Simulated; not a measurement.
# AuY2Si4Al6, PBE: a self-consistent calculation at fixed positions

Program: an electronic-structure code (development build), plane waves with its own PAW datasets. The cell is a known structure type with other elements put in, then strained and with its atoms displaced. It was generated, and needn't be a real material.

## Input

Lengths are in Å, energies in eV and positions fractional. Keys for the starting density, mixing and convergence are left out.

```yaml
crystal:
  lattice:
    - [4.130779, 0.123578, 0.154932]
    - [-1.958368, 3.695585, 0.002112]
    - [-1.409905, 1.558273, 16.403029]
  atoms:
    - { symbol: Au, position: [0.995219, 0.963445, 0.003314] }
    - { symbol: "Y", position: [0.463075, 0.547823, 0.30321] }
    - { symbol: "Y", position: [0.559616, 0.443672, 0.695366] }
    - { symbol: Si, position: [0.09345, 0.850448, 0.412132] }
    - { symbol: Si, position: [0.855598, 0.130037, 0.599413] }
    - { symbol: Si, position: [0.736967, 0.251944, 0.211595] }
    - { symbol: Si, position: [0.273342, 0.744334, 0.799933] }
    - { symbol: Al, position: [0.669337, 0.328482, 0.054029] }
    - { symbol: Al, position: [0.347789, 0.69705, 0.949127] }
    - { symbol: Al, position: [0.020169, 0.906694, 0.155643] }
    - { symbol: Al, position: [0.928724, 0.998575, 0.842773] }
    - { symbol: Al, position: [0.844099, 0.219136, 0.440906] }
    - { symbol: Al, position: [0.181882, 0.82968, 0.549701] }
kpoints:
  mp_grid: { grid: [5, 5, 2], shift: [0.5, 0.0, 0.5] }
magnetization:
  spin_polarized: false
scf:
  occupations: { method: fermi_dirac }
  lower_state_search: "off"
hamiltonian:
  pseudopotentials: { kind: paw }
  xc: pbe
basis:
  ecutwfc: 420
```

## Result

- Free energy: -26618.2282 eV per cell, -2047.5560 eV per atom (its zero depends on the PAW datasets)
- Energy extrapolated to zero smearing: -26618.1626 eV per cell
- Valence electrons: 75
- k-points at the start of the run: 25
- Spin: not polarised

Electrons near each atom are the smooth valence density's integral over a sphere (radii in Å: Au 1.40, Y 1.40, Si 1.40, Al 1.40). The spheres may overlap, only waves up to 11 Å⁻¹ are summed, and the values aren't ionic charges.

| Atom | Electrons |
|---|---|
| Au 1 | 18.26 |
| Y 2 | 8.95 |
| Y 3 | 8.92 |
| Si 4 | 3.67 |
| Si 5 | 3.48 |
| Si 6 | 3.50 |
| Si 7 | 3.56 |
| Al 8 | 2.24 |
| Al 9 | 2.30 |
| Al 10 | 2.17 |
| Al 11 | 2.20 |
| Al 12 | 2.28 |
| Al 13 | 2.26 |

Long-wave Fourier components of the smooth valence density, as its integral over the cell times exp(-iG·r), in electrons:

| h k l | d, Å | Re | Im |
|---|---|---|---|
| 0 0 1 | 16.409 | 10.5 | -0.46 |
| 0 0 2 | 8.205 | 5.10 | -0.51 |
| 0 0 3 | 5.470 | 24.1 | -0.77 |
| 0 0 4 | 4.102 | 15.8 | -0.99 |
| 0 1 1 | 3.730 | 16.4 | 3.95 |
| 0 1 0 | 3.728 | 4.96 | 3.53 |
| 1 0 0 | 3.711 | 5.33 | 2.04 |
| 1 0 1 | 3.628 | 13.6 | -0.44 |
| 1 0 -1 | 3.611 | 15.3 | 0.36 |
| 0 1 2 | 3.552 | 16.3 | 2.86 |
| 0 1 -1 | 3.548 | 13.4 | 3.28 |
| 1 -1 0 | 3.513 | 18.8 | -3.84 |
| 1 -1 -1 | 3.507 | 6.04 | -1.20 |
| 1 0 2 | 3.395 | 27.8 | -0.99 |

This state isn't known to be the ground state.
